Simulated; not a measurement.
# K2Au8Si4, r2SCAN: a self-consistent calculation at fixed positions

Program: an electronic-structure code (development build), plane waves with its own PAW datasets. The cell is a slab in vacuum. It was generated, and needn't be a real material.

## Input

Lengths are in Å, energies in eV and positions fractional. Keys for the starting density, mixing and convergence are left out.

```yaml
crystal:
  lattice:
    - [7.369857, 0.0, 0.0]
    - [-1.985914, 6.702833, 0.0]
    - [0.0, 0.0, 22.29599249]
  atoms:
    - { symbol: K, position: [0.216297, 0.747908, 0.50882716] }
    - { symbol: K, position: [0.500808, 0.489085, 0.38123443] }
    - { symbol: Au, position: [0.989549, 0.368583, 0.57107536] }
    - { symbol: Au, position: [0.737016, 0.990606, 0.52434817] }
    - { symbol: Au, position: [0.493461, 0.225671, 0.49935585] }
    - { symbol: Au, position: [0.868114, 0.44715, 0.4366477] }
    - { symbol: Au, position: [0.606733, 0.743932, 0.61876557] }
    - { symbol: Au, position: [0.351305, 0.377871, 0.56273727] }
    - { symbol: Au, position: [0.868471, 0.802082, 0.42250048] }
    - { symbol: Au, position: [0.261064, 0.034704, 0.38928505] }
    - { symbol: Si, position: [0.665276, 0.044553, 0.41604531] }
    - { symbol: Si, position: [0.693955, 0.571663, 0.53261818] }
    - { symbol: Si, position: [0.134025, 0.222252, 0.48229612] }
    - { symbol: Si, position: [0.588301, 0.168653, 0.61208345] }
kpoints:
  mp_grid: { grid: [3, 3, 1], shift: [0.5, 0.0, 0.0] }
magnetization:
  spin_polarized: false
scf:
  occupations: { method: fermi_dirac }
  lower_state_search: "off"
hamiltonian:
  pseudopotentials: { kind: paw }
  xc: r2scan
efield:
  axis: 3
  dipole_correction: true
basis:
  ecutwfc: 500
```

## Result

- Free energy: -110941.2750 eV per cell, -7924.3768 eV per atom (its zero depends on the PAW datasets)
- Energy extrapolated to zero smearing: -110941.1811 eV per cell
- Valence electrons: 186
- k-points at the start of the run: 5
- Spin: not polarised

Electrons near each atom are the smooth valence density's integral over a sphere (radii in Å: K 1.40, Au 1.40, Si 1.40). The spheres may overlap, only waves up to 11 Å⁻¹ are summed, and the values aren't ionic charges.

| Atom | Electrons |
|---|---|
| K 1 | 7.88 |
| K 2 | 7.86 |
| Au 3 | 17.82 |
| Au 4 | 17.89 |
| Au 5 | 18.33 |
| Au 6 | 17.88 |
| Au 7 | 17.79 |
| Au 8 | 18.33 |
| Au 9 | 17.90 |
| Au 10 | 17.74 |
| Si 11 | 3.02 |
| Si 12 | 3.17 |
| Si 13 | 3.10 |
| Si 14 | 2.81 |

Long-wave Fourier components of the smooth valence density, as its integral over the cell times exp(-iG·r), in electrons:

| h k l | d, Å | Re | Im |
|---|---|---|---|
| 0 0 1 | 22.296 | -163 | -1.81 |
| 0 0 2 | 11.148 | 106 | 1.90 |
| 0 0 3 | 7.432 | -39.4 | 0.86 |
| 1 0 0 | 7.066 | -12.1 | 20.1 |
| 1 0 1 | 6.736 | 3.26 | -29.6 |
| 1 0 -1 | 6.736 | 13.7 | -7.46 |
| 0 1 0 | 6.703 | -4.29 | -14.3 |
| 0 1 1 | 6.419 | 5.35 | 5.63 |
| 0 1 -1 | 6.419 | 3.10 | 26.9 |
| 1 0 2 | 5.968 | 3.33 | 32.4 |
| 1 0 -2 | 5.968 | -4.83 | -3.66 |
| 1 -1 0 | 5.746 | 15.8 | -6.10 |
| 0 1 2 | 5.744 | -8.95 | -3.51 |
| 0 1 -2 | 5.744 | 2.20 | -37.3 |

This state isn't known to be the ground state.
